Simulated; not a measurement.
# HoFe5, PBE: a self-consistent calculation at fixed positions

Program: an electronic-structure code (development build), plane waves with its own PAW datasets. The cell is strained, with displaced atoms. It was generated, and needn't be a real material.

## Input

Lengths are in Å, energies in eV and positions fractional. Keys for the starting density, mixing and convergence are left out.

```yaml
crystal:
  lattice:
    - [2.333649, 4.325651, -0.063559]
    - [-2.320121, 4.317841, -0.063174]
    - [-0.000325, -0.061727, 4.090741]
  atoms:
    - { symbol: Ho, position: [0.988759, 0.033722, 0.012373] }
    - { symbol: Fe, position: [0.348119, 0.3263, 0.029227] }
    - { symbol: Fe, position: [0.672349, 0.687472, 0.007953] }
    - { symbol: Fe, position: [0.550885, 0.454495, 0.493833] }
    - { symbol: Fe, position: [0.503608, 0.947763, 0.523935] }
    - { symbol: Fe, position: [0.028508, 0.414415, 0.452806] }
kpoints:
  mp_grid: { grid: [5, 5, 5], shift: [0.0, 0.0, 0.0] }
magnetization:
  spin_polarized: false
scf:
  occupations: { method: fermi_dirac }
  lower_state_search: "off"
hamiltonian:
  pseudopotentials: { kind: paw }
  xc: pbe
basis:
  ecutwfc: 420
```

## Result

- Free energy: -33717.3131 eV per cell, -5619.5522 eV per atom (its zero depends on the PAW datasets)
- Energy extrapolated to zero smearing: -33716.8658 eV per cell
- Valence electrons: 101
- k-points at the start of the run: 63
- Spin: not polarised

Electrons near each atom are the smooth valence density's integral over a sphere (radii in Å: Ho 1.40, Fe 1.40). The spheres may overlap, only waves up to 11 Å⁻¹ are summed, and the values aren't ionic charges.

| Atom | Electrons |
|---|---|
| Ho 1 | 19.21 |
| Fe 2 | 16.00 |
| Fe 3 | 16.08 |
| Fe 4 | 16.04 |
| Fe 5 | 16.22 |
| Fe 6 | 16.27 |

Long-wave Fourier components of the smooth valence density, as its integral over the cell times exp(-iG·r), in electrons:

| h k l | d, Å | Re | Im |
|---|---|---|---|
| 1 1 0 | 4.320 | -10.3 | -10.0 |
| 1 0 0 | 4.103 | -10.4 | 4.16 |
| 0 1 0 | 4.092 | -6.82 | -9.19 |
| 0 0 1 | 4.089 | 3.45 | -6.75 |
| 1 1 -1 | 3.015 | 10.0 | 5.61 |
| 1 1 1 | 2.927 | 10.9 | 8.16 |
| 1 0 -1 | 2.917 | 14.3 | 4.07 |
| 0 1 -1 | 2.913 | 17.0 | -2.16 |
| 1 0 1 | 2.876 | 11.0 | -4.08 |
| 0 1 1 | 2.872 | 9.02 | 7.80 |
| 2 1 0 | 2.453 | 21.6 | 0.28 |
| 1 2 0 | 2.446 | 18.8 | -7.53 |
| 1 -1 0 | 2.327 | 21.2 | 6.80 |
| 2 2 0 | 2.160 | 25.9 | 9.09 |

This state isn't known to be the ground state.
